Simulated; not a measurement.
# Si2S2Zr2, r2SCAN: a self-consistent calculation at fixed positions

Program: an electronic-structure code (development build), plane waves with its own PAW datasets. The cell is a known structure type with other elements put in, at an estimated volume. It was generated, and needn't be a real material.

## Input

Lengths are in Å, energies in eV and positions fractional. Keys for the starting density, mixing and convergence are left out.

```yaml
crystal:
  lattice:
    - [3.478096, 0.0, 0.0]
    - [0.0, 3.478096, 0.0]
    - [0.0, 0.0, 8.023422]
  atoms:
    - { symbol: Si, position: [0.0, 0.0, 0.0] }
    - { symbol: Si, position: [0.5, 0.5, 0.0] }
    - { symbol: S, position: [0.5, 0.0, 0.6219] }
    - { symbol: S, position: [0.0, 0.5, 0.3781] }
    - { symbol: Zr, position: [0.5, 0.0, 0.2574] }
    - { symbol: Zr, position: [0.0, 0.5, 0.7426] }
kpoints:
  mp_grid: { grid: [5, 5, 3], shift: [0.5, 0.5, 0.0] }
magnetization:
  spin_polarized: false
scf:
  occupations: { method: fermi_dirac, width: 0.0357 }
  lower_state_search: "off"
hamiltonian:
  pseudopotentials: { kind: paw }
  xc: r2scan
basis:
  ecutwfc: 500
```

## Result

- Free energy: -11487.6299 eV per cell, -1914.6050 eV per atom (its zero depends on the PAW datasets)
- Energy extrapolated to zero smearing: -11487.6251 eV per cell
- Valence electrons: 44
- k-points at the start of the run: 12
- Spin: not polarised

Electrons near each atom are the smooth valence density's integral over a sphere (radii in Å: Si 1.40, S 1.32, Zr 1.40). The spheres may overlap, only waves up to 11 Å⁻¹ are summed, and the values aren't ionic charges.

| Atom | Electrons |
|---|---|
| Si 1 | 3.86 |
| Si 2 | 3.86 |
| S 3 | 5.52 |
| S 4 | 5.52 |
| Zr 5 | 10.19 |
| Zr 6 | 10.19 |

Long-wave Fourier components of the smooth valence density, as its integral over the cell times exp(-iG·r), in electrons:

| h k l | d, Å | Re | Im |
|---|---|---|---|
| 0 0 1 | 8.023 | -1.93 | 0.00 |
| 0 0 2 | 4.012 | -11.3 | 0.00 |
| 0 1 1 | 3.191 | 0.00 | -8.60 |
| 0 1 -1 | 3.191 | 0.00 | 8.60 |
| 1 0 1 | 3.191 | 0.00 | 8.60 |
| 1 0 -1 | 3.191 | 0.00 | -8.60 |
| 0 0 3 | 2.675 | 5.49 | 0.00 |
| 0 1 2 | 2.628 | 0.00 | -3.30 |
| 0 1 -2 | 2.628 | 0.00 | 3.30 |
| 1 0 2 | 2.628 | 0.00 | 3.30 |
| 1 0 -2 | 2.628 | 0.00 | -3.30 |
| 1 1 0 | 2.459 | -11.4 | 0.00 |
| 1 -1 0 | 2.459 | -11.4 | 0.00 |
| 1 1 1 | 2.351 | 3.36 | 0.00 |

This state isn't known to be the ground state.
